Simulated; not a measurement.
# Si2CeIr2, r2SCAN: a self-consistent calculation at fixed positions

Program: an electronic-structure code (development build), plane waves with its own PAW datasets. The cell is a known structure type with other elements put in, at an estimated volume. It was generated, and needn't be a real material.

## Input

Lengths are in Å, energies in eV and positions fractional. Keys for the starting density, mixing and convergence are left out.

```yaml
crystal:
  lattice:
    - [0.0, 4.1558484, 0.0]
    - [4.1558484, 0.0, 0.0]
    - [2.0779242, 2.0779242, -5.08924487]
  symmetry: { detect: false, time_reversal: true }
  atoms:
    - { symbol: Si, position: [0.375, 0.375, 0.25] }
    - { symbol: Si, position: [0.625, 0.625, 0.75] }
    - { symbol: Ce, position: [0.0, 0.0, 0.0], spin: 1.0 }
    - { symbol: Ir, position: [0.75, 0.25, 0.5], spin: 1.0 }
    - { symbol: Ir, position: [0.25, 0.75, 0.5], spin: 1.0 }
kpoints:
  mp_grid: { grid: [5, 5, 4], shift: [0.5, 0.5, 0.5] }
magnetization:
  spin_polarized: true
scf:
  occupations: { method: fermi_dirac }
  lower_state_search: standard
hamiltonian:
  pseudopotentials: { kind: paw }
  xc: r2scan
basis:
  ecutwfc: 500
```

## Result

- Free energy: -31770.9215 eV per cell, -6354.1843 eV per atom (its zero depends on the PAW datasets)
- Energy extrapolated to zero smearing: -31770.8641 eV per cell
- Valence electrons: 54
- k-points at the start of the run: 50
- Spin: collinear
- Total spin moment of the cell: about 0.9 μB

Electrons near each atom are the smooth valence density's integral over a sphere (radii in Å: Si 1.40, Ce 1.40, Ir 1.40). The spheres may overlap, only waves up to 11 Å⁻¹ are summed, and the values aren't ionic charges. The spin moments are the program's own, from other spheres that don't overlap.

| Atom | Electrons | Spin moment, μB |
|---|---|---|
| Si 1 | 3.88 | 0.00 |
| Si 2 | 3.88 | 0.00 |
| Ce 3 | 9.32 | 0.85 |
| Ir 4 | 16.20 | -0.01 |
| Ir 5 | 16.20 | -0.01 |

Long-wave Fourier components of the smooth valence density, as its integral over the cell times exp(-iG·r), in electrons:

| h k l | d, Å | Re | Im |
|---|---|---|---|
| 0 0 1 | 5.089 | -19.7 | 0.00 |
| 0 1 0 | 3.848 | 3.85 | 0.00 |
| 0 1 1 | 3.848 | 3.85 | 0.00 |
| 1 0 0 | 3.848 | 3.85 | 0.00 |
| 1 0 1 | 3.848 | 3.85 | 0.00 |
| 1 1 1 | 2.939 | -13.2 | 0.00 |
| 1 -1 0 | 2.939 | -13.3 | 0.00 |
| 0 1 2 | 2.628 | 4.46 | 0.00 |
| 0 1 -1 | 2.628 | 4.47 | 0.00 |
| 1 0 2 | 2.628 | 4.45 | 0.00 |
| 1 0 -1 | 2.628 | 4.46 | 0.00 |
| 1 1 0 | 2.545 | 19.7 | 0.00 |
| 1 1 2 | 2.545 | 19.7 | 0.00 |
| 1 -1 1 | 2.545 | 19.7 | 0.00 |

This state isn't known to be the ground state. An open f shell has many self-consistent states, and a run often ends in a higher one.
